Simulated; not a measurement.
# Zr4Te4Ge4, PBE: a self-consistent calculation at fixed positions

Program: an electronic-structure code (development build), plane waves with its own PAW datasets. The cell is strained, with displaced atoms. It was generated, and needn't be a real material.

## Input

Lengths are in Å, energies in eV and positions fractional. Keys for the starting density, mixing and convergence are left out.

```yaml
crystal:
  lattice:
    - [7.720816, -0.026331, -0.022407]
    - [-0.013165, 3.892094, -0.017246]
    - [3.835252, -0.051889, 8.704959]
  atoms:
    - { symbol: Zr, position: [0.353917, 0.588607, 0.254598] }
    - { symbol: Zr, position: [0.934093, 0.476567, 0.222521] }
    - { symbol: Zr, position: [0.344862, 0.965162, 0.769049] }
    - { symbol: Zr, position: [0.855744, 0.973496, 0.751091] }
    - { symbol: Te, position: [0.137413, 0.566706, 0.647832] }
    - { symbol: Te, position: [0.672667, 0.490803, 0.643064] }
    - { symbol: Te, position: [0.059494, 0.958262, 0.369003] }
    - { symbol: Te, position: [0.610046, 0.090331, 0.396152] }
    - { symbol: Ge, position: [0.93778, 0.989999, 0.023944] }
    - { symbol: Ge, position: [0.510058, 0.937808, 0.019218] }
    - { symbol: Ge, position: [0.238806, 0.508611, 0.007934] }
    - { symbol: Ge, position: [0.71315, 0.542672, 0.029098] }
kpoints:
  mp_grid: { grid: [3, 5, 2], shift: [0.0, 0.5, 0.0] }
magnetization:
  spin_polarized: false
scf:
  occupations: { method: fermi_dirac }
  lower_state_search: "off"
hamiltonian:
  pseudopotentials: { kind: paw }
  xc: pbe
basis:
  ecutwfc: 420
```

## Result

- Free energy: -61838.7558 eV per cell, -5153.2297 eV per atom (its zero depends on the PAW datasets)
- Energy extrapolated to zero smearing: -61838.6849 eV per cell
- Valence electrons: 168
- k-points at the start of the run: 16
- Spin: not polarised

Electrons near each atom are the smooth valence density's integral over a sphere (radii in Å: Zr 1.40, Te 1.40, Ge 1.40). The spheres may overlap, only waves up to 11 Å⁻¹ are summed, and the values aren't ionic charges.

| Atom | Electrons |
|---|---|
| Zr 1 | 10.19 |
| Zr 2 | 10.34 |
| Zr 3 | 9.97 |
| Zr 4 | 10.21 |
| Te 5 | 14.35 |
| Te 6 | 14.27 |
| Te 7 | 14.43 |
| Te 8 | 14.14 |
| Ge 9 | 13.10 |
| Ge 10 | 13.26 |
| Ge 11 | 13.19 |
| Ge 12 | 13.25 |

Long-wave Fourier components of the smooth valence density, as its integral over the cell times exp(-iG·r), in electrons:

| h k l | d, Å | Re | Im |
|---|---|---|---|
| 0 0 1 | 8.716 | 15.6 | -2.99 |
| 1 0 0 | 7.074 | 5.68 | 6.62 |
| 1 0 1 | 7.044 | -4.29 | -2.94 |
| 1 0 -1 | 4.656 | -2.70 | 2.74 |
| 1 0 2 | 4.630 | -3.91 | 6.84 |
| 0 0 2 | 4.358 | 8.02 | -11.3 |
| 0 1 0 | 3.892 | -0.76 | 15.2 |
| 2 0 1 | 3.860 | -1.31 | 6.54 |
| 0 1 -1 | 3.566 | 1.03 | 11.5 |
| 0 1 1 | 3.542 | -5.71 | 5.18 |
| 2 0 0 | 3.537 | -1.10 | -12.1 |
| 2 0 2 | 3.522 | -0.12 | -7.42 |
| 1 -1 1 | 3.421 | 12.8 | 15.4 |
| 1 -1 0 | 3.414 | -8.79 | 4.11 |

This state isn't known to be the ground state.
